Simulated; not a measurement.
# F6NaMnAu2, r2SCAN +U: a self-consistent calculation at fixed positions

Program: an electronic-structure code (development build), plane waves with its own PAW datasets. The cell is a known structure type with other elements put in, at an estimated volume. It was generated, and needn't be a real material.

## Input

Lengths are in Å, energies in eV and positions fractional. Keys for the starting density, mixing and convergence are left out.

```yaml
crystal:
  lattice:
    - [0.0, 3.849497, 3.849497]
    - [3.849497, 0.0, 3.849497]
    - [3.849497, 3.849497, 0.0]
  atoms:
    - { symbol: F, position: [0.785, 0.215, 0.215], spin: 0.0 }
    - { symbol: F, position: [0.215, 0.785, 0.215], spin: 0.0 }
    - { symbol: F, position: [0.215, 0.785, 0.785], spin: 0.0 }
    - { symbol: F, position: [0.785, 0.215, 0.785], spin: 0.0 }
    - { symbol: F, position: [0.215, 0.215, 0.785], spin: 0.0 }
    - { symbol: F, position: [0.785, 0.785, 0.215], spin: 0.0 }
    - { symbol: Na, position: [0.5, 0.5, 0.5], spin: 0.0 }
    - { symbol: Mn, position: [0.0, 0.0, 0.0], spin: 4.5 }
    - { symbol: Au, position: [0.25, 0.25, 0.25], spin: 0.0 }
    - { symbol: Au, position: [0.75, 0.75, 0.75], spin: 0.0 }
kpoints:
  mp_grid: { grid: [4, 4, 4], shift: [0.0, 0.0, 0.0] }
magnetization:
  spin_polarized: true
scf:
  occupations: { method: tetrahedron }
hamiltonian:
  pseudopotentials: { kind: paw }
  xc: r2scan
  hubbard:
    projectors: all-electron-ortho-atomic
    sites:
      - { species: Mn, l: d, u_eff: 2.43 }
      - { species: F, l: p, u_eff: 0.0 }
    v: [{ species: [Mn, F], l: [d, p], v: 1.47, r_cut: 1.986 }]
basis:
  ecutwfc: 500
```

## Result

- Free energy: -36575.3836 eV per cell, -3657.5384 eV per atom (its zero depends on the PAW datasets)
- Valence electrons: 104
- k-points at the start of the run: 8
- Spin: collinear
- Total spin moment of the cell: about 2.7 μB

Electrons near each atom are the smooth valence density's integral over a sphere (radii in Å: F 0.96, Na 1.40, Mn 1.40, Au 1.40). The spheres may overlap, only waves up to 11 Å⁻¹ are summed, and the values aren't ionic charges. The spin moments are the program's own, from other spheres that don't overlap.

| Atom | Electrons | Spin moment, μB |
|---|---|---|
| F 1 | 6.87 | 0.04 |
| F 2 | 6.87 | 0.04 |
| F 3 | 6.87 | 0.04 |
| F 4 | 6.87 | 0.04 |
| F 5 | 6.87 | 0.04 |
| F 6 | 6.87 | 0.04 |
| Na 7 | 8.60 | 0.00 |
| Mn 8 | 20.07 | 2.12 |
| Au 9 | 17.63 | -0.02 |
| Au 10 | 17.63 | -0.02 |

Long-wave Fourier components of the smooth valence density, as its integral over the cell times exp(-iG·r), in electrons:

| h k l | d, Å | Re | Im |
|---|---|---|---|
| 0 0 1 | 4.445 | 12.8 | 0.00 |
| 0 1 0 | 4.445 | 12.8 | 0.00 |
| 1 0 0 | 4.445 | 12.8 | 0.00 |
| 1 1 1 | 4.445 | 12.8 | 0.00 |
| 0 1 1 | 3.849 | 3.85 | 0.00 |
| 1 0 1 | 3.849 | 3.85 | 0.00 |
| 1 1 0 | 3.849 | 3.85 | 0.00 |
| 0 1 -1 | 2.722 | 29.1 | 0.00 |
| 1 0 -1 | 2.722 | 29.1 | 0.00 |
| 1 1 2 | 2.722 | 29.1 | 0.00 |
| 1 -1 0 | 2.722 | 29.1 | 0.00 |
| 1 2 1 | 2.722 | 29.1 | 0.00 |
| 2 1 1 | 2.722 | 29.1 | 0.00 |
| 1 1 -1 | 2.321 | 0.99 | 0.00 |

This state isn't known to be the ground state.
